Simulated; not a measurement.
# As4Pa2, PBE: a self-consistent calculation at fixed positions

Program: an electronic-structure code (development build), plane waves with its own PAW datasets. The cell matches entry 8000223 of the Crystallography Open Database, at 1.017 times its volume per atom.

## Input

Lengths are in Å, energies in eV and positions fractional. Keys for the starting density, mixing and convergence are left out.

```yaml
crystal:
  lattice:
    - [3.989975, 0.0, 0.0]
    - [0.0, 3.989975, 0.0]
    - [0.0, 0.0, 8.172008]
  atoms:
    - { symbol: As, position: [0.0, 0.5, 0.33] }
    - { symbol: As, position: [0.5, 0.0, 0.67] }
    - { symbol: As, position: [0.0, 0.0, 0.0] }
    - { symbol: As, position: [0.5, 0.5, 0.0] }
    - { symbol: Pa, position: [0.0, 0.5, 0.735] }
    - { symbol: Pa, position: [0.5, 0.0, 0.265] }
kpoints:
  mp_grid: { grid: [5, 5, 3], shift: [0.0, 0.0, 0.0] }
magnetization:
  spin_polarized: false
scf:
  occupations: { method: gaussian, width: 0.0827 }
  lower_state_search: "off"
hamiltonian:
  pseudopotentials: { kind: paw }
  xc: pbe
basis:
  ecutwfc: 420
```

## Result

- Free energy: -46725.3530 eV per cell, -7787.5588 eV per atom (its zero depends on the PAW datasets)
- Energy extrapolated to zero smearing: -46725.3482 eV per cell
- Valence electrons: 86
- k-points at the start of the run: 12
- Spin: not polarised

Electrons near each atom are the smooth valence density's integral over a sphere (radii in Å: As 1.40, Pa 1.40). The spheres may overlap, only waves up to 11 Å⁻¹ are summed, and the values aren't ionic charges.

| Atom | Electrons |
|---|---|
| As 1 | 14.26 |
| As 2 | 14.26 |
| As 3 | 14.19 |
| As 4 | 14.19 |
| Pa 5 | 9.74 |
| Pa 6 | 9.74 |

Long-wave Fourier components of the smooth valence density, as its integral over the cell times exp(-iG·r), in electrons:

| h k l | d, Å | Re | Im |
|---|---|---|---|
| 0 0 1 | 8.172 | 12.5 | 0.00 |
| 0 0 2 | 4.086 | -3.36 | 0.00 |
| 0 1 1 | 3.585 | 0.00 | 7.39 |
| 0 1 -1 | 3.585 | 0.00 | -7.39 |
| 1 0 1 | 3.585 | 0.00 | -7.39 |
| 1 0 -1 | 3.585 | 0.00 | 7.39 |
| 0 1 2 | 2.855 | 0.00 | -15.0 |
| 0 1 -2 | 2.855 | 0.00 | 15.0 |
| 1 0 2 | 2.855 | 0.00 | 15.0 |
| 1 0 -2 | 2.855 | 0.00 | -15.0 |
| 1 1 0 | 2.821 | -8.18 | 0.00 |
| 1 -1 0 | 2.821 | -8.18 | 0.00 |
| 0 0 3 | 2.724 | 39.6 | 0.00 |
| 1 1 1 | 2.667 | 28.1 | 0.00 |

This state isn't known to be the ground state.
